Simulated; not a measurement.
# O6Ba2Co2, PBE +U: a self-consistent calculation at fixed positions

Program: an electronic-structure code (development build), plane waves with its own PAW datasets. The cell is strained, with displaced atoms. It was generated, and needn't be a real material.

## Input

Lengths are in Å, energies in eV and positions fractional. Keys for the starting density, mixing and convergence are left out.

```yaml
crystal:
  lattice:
    - [2.775265, 4.788513, -0.014445]
    - [-2.780598, 4.791591, 0.008587]
    - [-0.019859, -0.002916, 4.779292]
  atoms:
    - { symbol: O, position: [0.849643, 0.821946, 0.274984] }
    - { symbol: O, position: [0.166312, 0.678686, 0.748979] }
    - { symbol: O, position: [0.325671, 0.828197, 0.246383] }
    - { symbol: O, position: [0.17097, 0.168103, 0.749521] }
    - { symbol: O, position: [0.821214, 0.34353, 0.261606] }
    - { symbol: O, position: [0.670487, 0.152481, 0.731738] }
    - { symbol: Ba, position: [0.327649, 0.332435, 0.237105] }
    - { symbol: Ba, position: [0.687929, 0.652558, 0.753271] }
    - { symbol: Co, position: [0.01818, 0.995537, 0.991831] }
    - { symbol: Co, position: [0.987605, 0.019332, 0.507063] }
kpoints:
  mp_grid: { grid: [4, 4, 4], shift: [0.0, 0.0, 0.0] }
magnetization:
  spin_polarized: false
scf:
  occupations: { method: fermi_dirac }
  lower_state_search: "off"
hamiltonian:
  pseudopotentials: { kind: paw }
  xc: pbe
  hubbard:
    projectors: all-electron-ortho-atomic
    sites: [{ species: Co, l: d, u_eff: 2.6 }]
basis:
  ecutwfc: 420
```

## Result

- Free energy: -25553.7950 eV per cell, -2555.3795 eV per atom (its zero depends on the PAW datasets)
- Energy extrapolated to zero smearing: -25553.6331 eV per cell
- Valence electrons: 90
- k-points at the start of the run: 36
- Spin: not polarised

Electrons near each atom are the smooth valence density's integral over a sphere (radii in Å: O 0.95, Ba 1.40, Co 1.39). The spheres may overlap, only waves up to 11 Å⁻¹ are summed, and the values aren't ionic charges.

| Atom | Electrons |
|---|---|
| O 1 | 5.55 |
| O 2 | 5.58 |
| O 3 | 5.57 |
| O 4 | 5.59 |
| O 5 | 5.56 |
| O 6 | 5.58 |
| Ba 7 | 7.40 |
| Ba 8 | 7.40 |
| Co 9 | 17.39 |
| Co 10 | 17.65 |

Eigenvalues of the Hubbard occupation matrices (for one spin):

- Co 9 3d: 0.46 0.46 0.87 0.95 0.95
- Co 10 3d: 0.47 0.47 0.86 0.93 0.94

Long-wave Fourier components of the smooth valence density, as its integral over the cell times exp(-iG·r), in electrons:

| h k l | d, Å | Re | Im |
|---|---|---|---|
| 0 1 0 | 4.808 | 28.0 | -0.81 |
| 1 0 0 | 4.804 | 29.7 | -0.48 |
| 1 1 0 | 4.790 | 28.5 | -1.50 |
| 0 0 1 | 4.779 | -1.15 | 1.46 |
| 1 0 -1 | 3.401 | -1.05 | -5.60 |
| 0 1 1 | 3.401 | 0.61 | 4.13 |
| 1 1 -1 | 3.385 | 0.55 | -1.88 |
| 1 1 1 | 3.381 | -1.10 | -0.71 |
| 0 1 -1 | 3.379 | -1.67 | -0.37 |
| 1 0 1 | 3.375 | -0.16 | -2.82 |
| 1 -1 0 | 2.778 | 20.8 | -1.20 |
| 1 2 0 | 2.770 | 21.0 | -0.42 |
| 2 1 0 | 2.767 | 20.9 | -2.08 |
| 1 -1 -1 | 2.410 | 1.15 | -4.75 |

This state isn't known to be the ground state.
